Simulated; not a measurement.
# Co2FeSeS4, revPBE: a self-consistent calculation at fixed positions

Program: an electronic-structure code (development build), plane waves with its own PAW datasets. The cell is a known structure type with other elements put in, at an estimated volume. It was generated, and needn't be a real material.

## Input

Lengths are in Å, energies in eV and positions fractional. Keys for the starting density, mixing and convergence are left out.

```yaml
crystal:
  lattice:
    - [0.0, 5.462342, 0.0]
    - [5.462342, 0.0, 0.0]
    - [2.731171, 2.731171, -5.390536]
  atoms:
    - { symbol: Co, position: [0.75, 0.25, 0.5] }
    - { symbol: Co, position: [0.25, 0.75, 0.5] }
    - { symbol: Fe, position: [0.0, 0.0, 0.0] }
    - { symbol: Se, position: [0.5, 0.5, 0.0] }
    - { symbol: S, position: [0.1345, 0.1345, 0.249] }
    - { symbol: S, position: [0.8655, 0.3835, 0.751] }
    - { symbol: S, position: [0.6165, 0.6165, 0.249] }
    - { symbol: S, position: [0.3835, 0.8655, 0.751] }
kpoints:
  mp_grid: { grid: [4, 4, 4], shift: [0.0, 0.0, 0.5] }
magnetization:
  spin_polarized: false
scf:
  occupations: { method: fermi_dirac }
  lower_state_search: "off"
hamiltonian:
  pseudopotentials: { kind: paw }
  xc: revpbe
basis:
  ecutwfc: 420
```

## Result

- Free energy: -23832.0009 eV per cell, -2979.0001 eV per atom (its zero depends on the PAW datasets)
- Energy extrapolated to zero smearing: -23831.7916 eV per cell
- Valence electrons: 90
- k-points at the start of the run: 11
- Spin: not polarised

Electrons near each atom are the smooth valence density's integral over a sphere (radii in Å: Co 1.39, Fe 1.40, Se 1.40, S 1.32). The spheres may overlap, only waves up to 11 Å⁻¹ are summed, and the values aren't ionic charges.

| Atom | Electrons |
|---|---|
| Co 1 | 16.50 |
| Co 2 | 16.50 |
| Fe 3 | 15.41 |
| Se 4 | 15.25 |
| S 5 | 5.38 |
| S 6 | 5.38 |
| S 7 | 5.38 |
| S 8 | 5.38 |

Long-wave Fourier components of the smooth valence density, as its integral over the cell times exp(-iG·r), in electrons:

| h k l | d, Å | Re | Im |
|---|---|---|---|
| 0 0 1 | 5.391 | -2.49 | 0.00 |
| 0 1 0 | 4.873 | -0.22 | 0.00 |
| 0 1 1 | 4.873 | -0.22 | 0.00 |
| 1 0 0 | 4.873 | -0.22 | 0.00 |
| 1 0 1 | 4.873 | -0.22 | 0.00 |
| 1 1 1 | 3.862 | -2.82 | 0.00 |
| 1 -1 0 | 3.862 | -2.82 | 0.00 |
| 1 1 0 | 3.140 | 48.4 | -11.1 |
| 1 1 2 | 3.140 | 48.4 | 11.1 |
| 1 -1 1 | 3.140 | 48.4 | -11.1 |
| 1 -1 -1 | 3.140 | 48.4 | 11.1 |
| 0 1 2 | 3.002 | 1.10 | 0.00 |
| 0 1 -1 | 3.002 | 1.10 | 0.00 |
| 1 0 2 | 3.002 | 1.10 | 0.00 |

This state isn't known to be the ground state.
